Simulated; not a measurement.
# PrGeSn3, r2SCAN: a self-consistent calculation at fixed positions

Program: an electronic-structure code (development build), plane waves with its own PAW datasets. The cell is a known structure type with other elements put in, at an estimated volume. It was generated, and needn't be a real material.

## Input

Lengths are in Å, energies in eV and positions fractional. Keys for the starting density, mixing and convergence are left out.

```yaml
crystal:
  lattice:
    - [4.59763979, 0.0, 0.0]
    - [0.0, 4.59763979, 0.0]
    - [0.0, 0.0, 4.59763979]
  atoms:
    - { symbol: Pr, position: [0.0, 0.0, 0.0] }
    - { symbol: Ge, position: [0.5, 0.5, 0.5] }
    - { symbol: Sn, position: [0.0, 0.5, 0.5] }
    - { symbol: Sn, position: [0.5, 0.0, 0.5] }
    - { symbol: Sn, position: [0.5, 0.5, 0.0] }
kpoints:
  mp_grid: { grid: [4, 4, 4], shift: [0.0, 0.0, 0.0] }
magnetization:
  spin_polarized: false
scf:
  occupations: { method: fermi_dirac, width: 0.145 }
  lower_state_search: standard
hamiltonian:
  pseudopotentials: { kind: paw }
  xc: r2scan
basis:
  ecutwfc: 500
```

## Result

- Free energy: -29359.5441 eV per cell, -5871.9088 eV per atom (its zero depends on the PAW datasets)
- Energy extrapolated to zero smearing: -29359.2617 eV per cell
- Valence electrons: 69
- k-points at the start of the run: 10
- Spin: not polarised

Electrons near each atom are the smooth valence density's integral over a sphere (radii in Å: Pr 1.40, Ge 1.40, Sn 1.40). The spheres may overlap, only waves up to 11 Å⁻¹ are summed, and the values aren't ionic charges.

| Atom | Electrons |
|---|---|
| Pr 1 | 10.56 |
| Ge 2 | 14.44 |
| Sn 3 | 12.76 |
| Sn 4 | 12.76 |
| Sn 5 | 12.76 |

Long-wave Fourier components of the smooth valence density, as its integral over the cell times exp(-iG·r), in electrons:

| h k l | d, Å | Re | Im |
|---|---|---|---|
| 0 0 1 | 4.598 | -13.8 | 0.00 |
| 0 1 0 | 4.598 | -13.8 | 0.00 |
| 1 0 0 | 4.598 | -13.8 | 0.00 |
| 0 1 1 | 3.251 | 7.61 | 0.00 |
| 0 1 -1 | 3.251 | 7.61 | 0.00 |
| 1 0 1 | 3.251 | 7.61 | 0.00 |
| 1 0 -1 | 3.251 | 7.61 | 0.00 |
| 1 1 0 | 3.251 | 7.61 | 0.00 |
| 1 -1 0 | 3.251 | 7.61 | 0.00 |
| 1 1 1 | 2.654 | 17.3 | 0.00 |
| 1 1 -1 | 2.654 | 17.3 | 0.00 |
| 1 -1 1 | 2.654 | 17.3 | 0.00 |
| 1 -1 -1 | 2.654 | 17.3 | 0.00 |
| 0 0 2 | 2.299 | 30.3 | 0.00 |

This state isn't known to be the ground state.
